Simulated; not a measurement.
# NaH, a composed functional: a self-consistent calculation at fixed positions

Program: an electronic-structure code (development build), plane waves with its own PAW datasets. The cell is strained, with displaced atoms. It was generated, and needn't be a real material.

## Input

Lengths are in Å, energies in eV and positions fractional. Keys for the starting density, mixing and convergence are left out.

```yaml
crystal:
  lattice:
    - [0.02234, 2.477011, 2.477508]
    - [2.524497, -0.005829, 2.505677]
    - [2.493409, 2.474092, 0.025259]
  atoms:
    - { symbol: Na, position: [0.062312, 0.972408, 0.984537] }
    - { symbol: H, position: [0.471927, 0.559241, 0.445402] }
kpoints:
  mp_grid: { grid: [6, 6, 6], shift: [0.0, 0.5, 0.5] }
magnetization:
  spin_polarized: false
scf:
  occupations: { method: fermi_dirac }
  lower_state_search: "off"
hamiltonian:
  pseudopotentials: { kind: paw }
  xc: { exchange: r2scan, correlation: pbe }
basis:
  ecutwfc: 500
```

## Result

- Free energy: -1505.2265 eV per cell, -752.6132 eV per atom (its zero depends on the PAW datasets)
- Energy extrapolated to zero smearing: -1505.2265 eV per cell
- Valence electrons: 10
- k-points at the start of the run: 108
- Spin: not polarised

Electrons near each atom are the smooth valence density's integral over a sphere (radii in Å: Na 1.40, H 0.66). The spheres may overlap, only waves up to 11 Å⁻¹ are summed, and the values aren't ionic charges.

| Atom | Electrons |
|---|---|
| Na 1 | 8.24 |
| H 2 | 0.62 |

Long-wave Fourier components of the smooth valence density, as its integral over the cell times exp(-iG·r), in electrons:

| h k l | d, Å | Re | Im |
|---|---|---|---|
| 0 1 0 | 2.894 | 5.72 | 1.44 |
| 1 1 1 | 2.885 | 5.71 | -0.91 |
| 1 0 0 | 2.851 | 5.25 | -2.64 |
| 0 0 1 | 2.847 | 5.74 | 0.36 |
| 0 1 1 | 2.497 | 6.61 | 1.62 |
| 1 1 0 | 2.478 | 6.64 | -1.46 |
| 1 0 1 | 2.478 | 6.45 | -1.44 |
| 1 2 1 | 1.778 | 5.19 | 0.17 |
| 1 -1 0 | 1.762 | 4.36 | -2.39 |
| 1 1 2 | 1.756 | 5.09 | 0.05 |
| 0 1 -1 | 1.754 | 5.03 | 0.14 |
| 2 1 1 | 1.752 | 4.49 | -2.23 |
| 1 0 -1 | 1.741 | 4.53 | -2.29 |
| 0 2 1 | 1.514 | 3.46 | 1.84 |

This state isn't known to be the ground state.
